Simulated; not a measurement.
# V2Ir6, a composed functional: a self-consistent calculation at fixed positions

Program: an electronic-structure code (development build), plane waves with its own PAW datasets. The cell is a known structure type with other elements put in, at an estimated volume. It was generated, and needn't be a real material.

## Input

Lengths are in Å, energies in eV and positions fractional. Keys for the starting density, mixing and convergence are left out.

```yaml
crystal:
  lattice:
    - [5.463413, 0.0, 0.0]
    - [-2.731707, 4.731458, 0.0]
    - [0.0, 0.0, 4.358307]
  atoms:
    - { symbol: V, position: [0.3333, 0.6667, 0.25] }
    - { symbol: V, position: [0.6666, 0.3333, 0.75] }
    - { symbol: Ir, position: [0.833, 0.666, 0.25] }
    - { symbol: Ir, position: [0.167, 0.833, 0.75] }
    - { symbol: Ir, position: [0.334, 0.167, 0.25] }
    - { symbol: Ir, position: [0.167, 0.334, 0.75] }
    - { symbol: Ir, position: [0.833, 0.167, 0.25] }
    - { symbol: Ir, position: [0.666, 0.833, 0.75] }
kpoints:
  mp_grid: { grid: [4, 4, 4], shift: [0.0, 0.0, 0.5] }
magnetization:
  spin_polarized: false
scf:
  occupations: { method: fermi_dirac }
  lower_state_search: "off"
hamiltonian:
  pseudopotentials: { kind: paw }
  xc: { exchange: { slater: 0.52, rpw86: 0.48 }, correlation: lyp }
basis:
  ecutwfc: 420
```

## Result

- Free energy: -76392.4039 eV per cell, -9549.0505 eV per atom (its zero depends on the PAW datasets)
- Energy extrapolated to zero smearing: -76392.3421 eV per cell
- Valence electrons: 128
- k-points at the start of the run: 14
- Spin: not polarised

Electrons near each atom are the smooth valence density's integral over a sphere (radii in Å: V 1.40, Ir 1.40). The spheres may overlap, only waves up to 11 Å⁻¹ are summed, and the values aren't ionic charges.

| Atom | Electrons |
|---|---|
| V 1 | 12.53 |
| V 2 | 12.53 |
| Ir 3 | 16.21 |
| Ir 4 | 16.21 |
| Ir 5 | 16.21 |
| Ir 6 | 16.21 |
| Ir 7 | 16.21 |
| Ir 8 | 16.21 |

Long-wave Fourier components of the smooth valence density, as its integral over the cell times exp(-iG·r), in electrons:

| h k l | d, Å | Re | Im |
|---|---|---|---|
| 0 1 0 | 4.731 | 2.64 | 0.00 |
| 1 0 0 | 4.731 | 2.63 | 0.00 |
| 1 -1 0 | 4.731 | 2.63 | 0.00 |
| 0 1 1 | 3.206 | -3.23 | 0.00 |
| 0 1 -1 | 3.206 | 3.23 | 0.00 |
| 1 0 1 | 3.206 | 3.24 | 0.00 |
| 1 0 -1 | 3.206 | -3.24 | 0.00 |
| 1 -1 1 | 3.206 | -3.24 | 0.00 |
| 1 -1 -1 | 3.206 | 3.24 | 0.00 |
| 1 1 0 | 2.732 | -2.45 | 0.00 |
| 1 -2 0 | 2.732 | -2.45 | 0.00 |
| 2 -1 0 | 2.732 | -2.45 | 0.01 |
| 0 2 0 | 2.366 | -29.1 | 0.00 |
| 2 0 0 | 2.366 | -29.1 | 0.00 |

This state isn't known to be the ground state.
